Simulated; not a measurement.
# Ag10Mn4, r2SCAN: a self-consistent calculation at fixed positions

Program: an electronic-structure code (development build), plane waves with its own PAW datasets. The cell is a known structure type with other elements put in, at an estimated volume. It was generated, and needn't be a real material.

## Input

Lengths are in Å, energies in eV and positions fractional. Keys for the starting density, mixing and convergence are left out.

```yaml
crystal:
  lattice:
    - [9.254378, 0.0, 0.0]
    - [0.0, 3.982565, 0.0]
    - [-0.858568, 0.0, 6.46908]
  atoms:
    - { symbol: Ag, position: [0.4286, 0.0, 0.2858] }
    - { symbol: Ag, position: [0.9286, 0.5, 0.2858] }
    - { symbol: Mn, position: [0.5, 0.5, 0.0] }
    - { symbol: Ag, position: [0.5714, 0.0, 0.7143] }
    - { symbol: Ag, position: [0.2143, 0.5, 0.1429] }
    - { symbol: Mn, position: [0.0, 0.0, 0.0] }
    - { symbol: Ag, position: [0.2858, 0.0, 0.8571] }
    - { symbol: Ag, position: [0.0714, 0.5, 0.7143] }
    - { symbol: Ag, position: [0.7143, 0.0, 0.1429] }
    - { symbol: Mn, position: [0.6429, 0.5, 0.4286] }
    - { symbol: Mn, position: [0.1429, 0.0, 0.4286] }
    - { symbol: Ag, position: [0.3571, 0.5, 0.5714] }
    - { symbol: Ag, position: [0.8571, 0.0, 0.5714] }
    - { symbol: Ag, position: [0.7857, 0.5, 0.8571] }
kpoints:
  mp_grid: { grid: [2, 5, 3], shift: [0.5, 0.5, 0.0] }
magnetization:
  spin_polarized: false
scf:
  occupations: { method: fermi_dirac, width: 0.0119 }
  lower_state_search: "off"
hamiltonian:
  pseudopotentials: { kind: paw }
  xc: r2scan
basis:
  ecutwfc: 500
```

## Result

- Free energy: -91641.7985 eV per cell, -6545.8427 eV per atom (its zero depends on the PAW datasets)
- Energy extrapolated to zero smearing: -91641.7907 eV per cell
- Valence electrons: 250
- k-points at the start of the run: 9
- Spin: not polarised

Electrons near each atom are the smooth valence density's integral over a sphere (radii in Å: Ag 1.40, Mn 1.40). The spheres may overlap, only waves up to 11 Å⁻¹ are summed, and the values aren't ionic charges.

| Atom | Electrons |
|---|---|
| Ag 1 | 18.12 |
| Ag 2 | 18.12 |
| Mn 3 | 14.08 |
| Ag 4 | 18.13 |
| Ag 5 | 18.12 |
| Mn 6 | 14.08 |
| Ag 7 | 18.13 |
| Ag 8 | 18.13 |
| Ag 9 | 18.12 |
| Mn 10 | 14.09 |
| Mn 11 | 14.09 |
| Ag 12 | 18.13 |
| Ag 13 | 18.13 |
| Ag 14 | 18.13 |

Long-wave Fourier components of the smooth valence density, as its integral over the cell times exp(-iG·r), in electrons:

| h k l | d, Å | Re | Im |
|---|---|---|---|
| 0 0 1 | 6.469 | -0.73 | 3.06 |
| 2 0 0 | 4.587 | -4.85 | 6.08 |
| 2 0 -1 | 3.998 | -9.49 | -4.60 |
| 1 1 0 | 3.653 | -8.95 | 4.30 |
| 1 -1 0 | 3.653 | -8.95 | 4.30 |
| 2 0 1 | 3.529 | -4.18 | -5.25 |
| 1 1 -1 | 3.255 | -3.89 | -4.85 |
| 1 -1 -1 | 3.255 | -3.89 | -4.85 |
| 0 0 2 | 3.235 | -8.13 | -3.88 |
| 1 1 1 | 3.112 | -0.46 | -2.19 |
| 1 -1 1 | 3.112 | -0.46 | -2.19 |
| 3 0 0 | 3.058 | 0.02 | -0.02 |
| 3 0 -1 | 2.917 | 0.00 | -0.02 |
| 2 0 -2 | 2.824 | -0.40 | 1.84 |

This state isn't known to be the ground state.
